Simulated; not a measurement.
# Au3K2, a composed functional: a self-consistent calculation at fixed positions

Program: an electronic-structure code (development build), plane waves with its own PAW datasets. The cell is strained, with displaced atoms. It was generated, and needn't be a real material.

## Input

Lengths are in Å, energies in eV and positions fractional. Keys for the starting density, mixing and convergence are left out.

```yaml
crystal:
  lattice:
    - [-0.035632, 5.369009, -0.02708]
    - [4.668399, -0.031324, 0.018983]
    - [2.296907, 2.693269, -4.887513]
  atoms:
    - { symbol: Au, position: [0.959971, 0.969583, 0.999808] }
    - { symbol: Au, position: [0.223255, 0.494692, 0.015914] }
    - { symbol: Au, position: [0.740679, 0.523531, 0.002957] }
    - { symbol: K, position: [0.705864, 0.189011, 0.64701] }
    - { symbol: K, position: [0.291444, 0.802736, 0.429983] }
kpoints:
  mp_grid: { grid: [2, 3, 2], shift: [0, 0, 0] }
magnetization:
  spin_polarized: false
scf:
  occupations: { method: methfessel_paxton, width: 0.1098 }
hamiltonian:
  pseudopotentials: { kind: paw }
  xc:
    exchange: pbe
    correlation: pbe
    exx: [{ coeff: 0.276, omega: 0.811 }, { coeff: 0.077 }]
basis:
  ecutwfc: 420
```

## Result

The hybrid ran on the mesh above. Its free energy and density were then corrected to a 4×4×4 mesh, by adding the change that a PBE run showed between the two meshes.

- Free energy: -42531.7712 eV per cell, -8506.3542 eV per atom (its zero depends on the PAW datasets)
- Valence electrons: 75
- k-points at the start of the run: 8
- Spin: not polarised

Electrons near each atom are the smooth valence density's integral over a sphere (radii in Å: Au 1.40, K 1.40). The spheres may overlap, only waves up to 11 Å⁻¹ are summed, and the values aren't ionic charges.

| Atom | Electrons |
|---|---|
| Au 1 | 18.09 |
| Au 2 | 17.96 |
| Au 3 | 18.11 |
| K 4 | 7.93 |
| K 5 | 7.90 |

Long-wave Fourier components of the smooth valence density, as its integral over the cell times exp(-iG·r), in electrons:

| h k l | d, Å | Re | Im |
|---|---|---|---|
| 0 0 1 | 4.883 | 36.8 | 0.74 |
| 1 0 1 | 4.724 | 10.1 | 5.16 |
| 1 0 0 | 4.685 | 13.0 | 4.00 |
| 0 1 0 | 4.225 | -10.4 | 4.59 |
| 0 1 1 | 4.199 | -10.8 | 5.35 |
| 1 -1 0 | 3.546 | 2.84 | 1.20 |
| 1 1 1 | 3.500 | -1.94 | 8.08 |
| 1 -1 1 | 2.887 | 19.8 | -0.87 |
| 1 -1 -1 | 2.852 | 18.9 | 2.42 |
| 1 1 2 | 2.845 | 15.1 | 1.84 |
| 1 1 0 | 2.844 | 14.7 | 4.88 |
| 1 0 2 | 2.796 | 17.4 | -1.05 |
| 1 0 -1 | 2.771 | 19.9 | 4.90 |
| 2 0 1 | 2.684 | -2.73 | -0.38 |

This state isn't known to be the ground state.
